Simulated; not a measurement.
# Tl4Mo2O8, r2SCAN: a self-consistent calculation at fixed positions

Program: an electronic-structure code (development build), plane waves with its own PAW datasets. The cell matches entry 2103606 of the Crystallography Open Database, at 0.975 times its volume per atom.

## Input

Lengths are in Å, energies in eV and positions fractional. Keys for the starting density, mixing and convergence are left out.

```yaml
crystal:
  lattice:
    - [5.23844961, 3.18214121, 0.0]
    - [5.23844961, -3.18214121, 0.0]
    - [0.14608159, 0.0, -7.97062461]
  atoms:
    - { symbol: Tl, position: [0.0, 0.0, 0.0] }
    - { symbol: Tl, position: [0.0506, 0.9494, 0.5] }
    - { symbol: Tl, position: [0.34068, 0.32648, 0.82233] }
    - { symbol: Tl, position: [0.67352, 0.65932, 0.17767] }
    - { symbol: Mo, position: [0.688, 0.6366, 0.6919] }
    - { symbol: Mo, position: [0.3634, 0.312, 0.3081] }
    - { symbol: O, position: [0.6401, 0.7421, 0.4901] }
    - { symbol: O, position: [0.2579, 0.3599, 0.5099] }
    - { symbol: O, position: [0.7957, 0.3297, 0.7127] }
    - { symbol: O, position: [0.6703, 0.2043, 0.2873] }
    - { symbol: O, position: [0.8826, 0.7226, 0.7833] }
    - { symbol: O, position: [0.2774, 0.1174, 0.2167] }
    - { symbol: O, position: [0.3989, 0.7685, 0.7993] }
    - { symbol: O, position: [0.2315, 0.6011, 0.2007] }
kpoints:
  mp_grid: { grid: [4, 4, 3], shift: [0.5, 0.5, 0.0] }
magnetization:
  spin_polarized: false
scf:
  occupations: { method: fermi_dirac }
  lower_state_search: "off"
hamiltonian:
  pseudopotentials: { kind: paw }
  xc: r2scan
basis:
  ecutwfc: 500
```

## Result

- Free energy: -60319.9324 eV per cell, -4308.5666 eV per atom (its zero depends on the PAW datasets)
- Energy extrapolated to zero smearing: -60319.9324 eV per cell
- Valence electrons: 128
- k-points at the start of the run: 16
- Spin: not polarised

Electrons near each atom are the smooth valence density's integral over a sphere (radii in Å: Tl 1.40, Mo 1.40, O 0.95). The spheres may overlap, only waves up to 11 Å⁻¹ are summed, and the values aren't ionic charges.

| Atom | Electrons |
|---|---|
| Tl 1 | 11.14 |
| Tl 2 | 11.11 |
| Tl 3 | 11.12 |
| Tl 4 | 11.12 |
| Mo 5 | 15.16 |
| Mo 6 | 15.16 |
| O 7 | 5.82 |
| O 8 | 5.82 |
| O 9 | 5.83 |
| O 10 | 5.83 |
| O 11 | 5.84 |
| O 12 | 5.84 |
| O 13 | 5.73 |
| O 14 | 5.73 |

Long-wave Fourier components of the smooth valence density, as the integral over the cell of the density times exp(-iG·r), in electrons:

| h k l | d, Å | Re | Im |
|---|---|---|---|
| 0 0 1 | 7.971 | -7.05 | 0.00 |
| 0 1 0 | 5.439 | -7.20 | 2.58 |
| 1 0 0 | 5.439 | -7.20 | -2.58 |
| 1 1 0 | 5.238 | -3.16 | 0.00 |
| 0 1 1 | 4.513 | -8.40 | -4.72 |
| 1 0 1 | 4.513 | -8.40 | 4.72 |
| 0 1 -1 | 4.473 | 15.3 | 7.58 |
| 1 0 -1 | 4.473 | 15.3 | -7.58 |
| 1 1 1 | 4.414 | 16.7 | 0.00 |
| 1 1 -1 | 4.341 | -6.37 | 0.00 |
| 0 0 2 | 3.985 | -24.0 | 0.00 |
| 0 1 2 | 3.229 | 37.2 | 9.62 |
| 1 0 2 | 3.229 | 37.2 | -9.62 |
| 0 1 -2 | 3.200 | 8.94 | 0.15 |

This state isn't known to be the ground state.
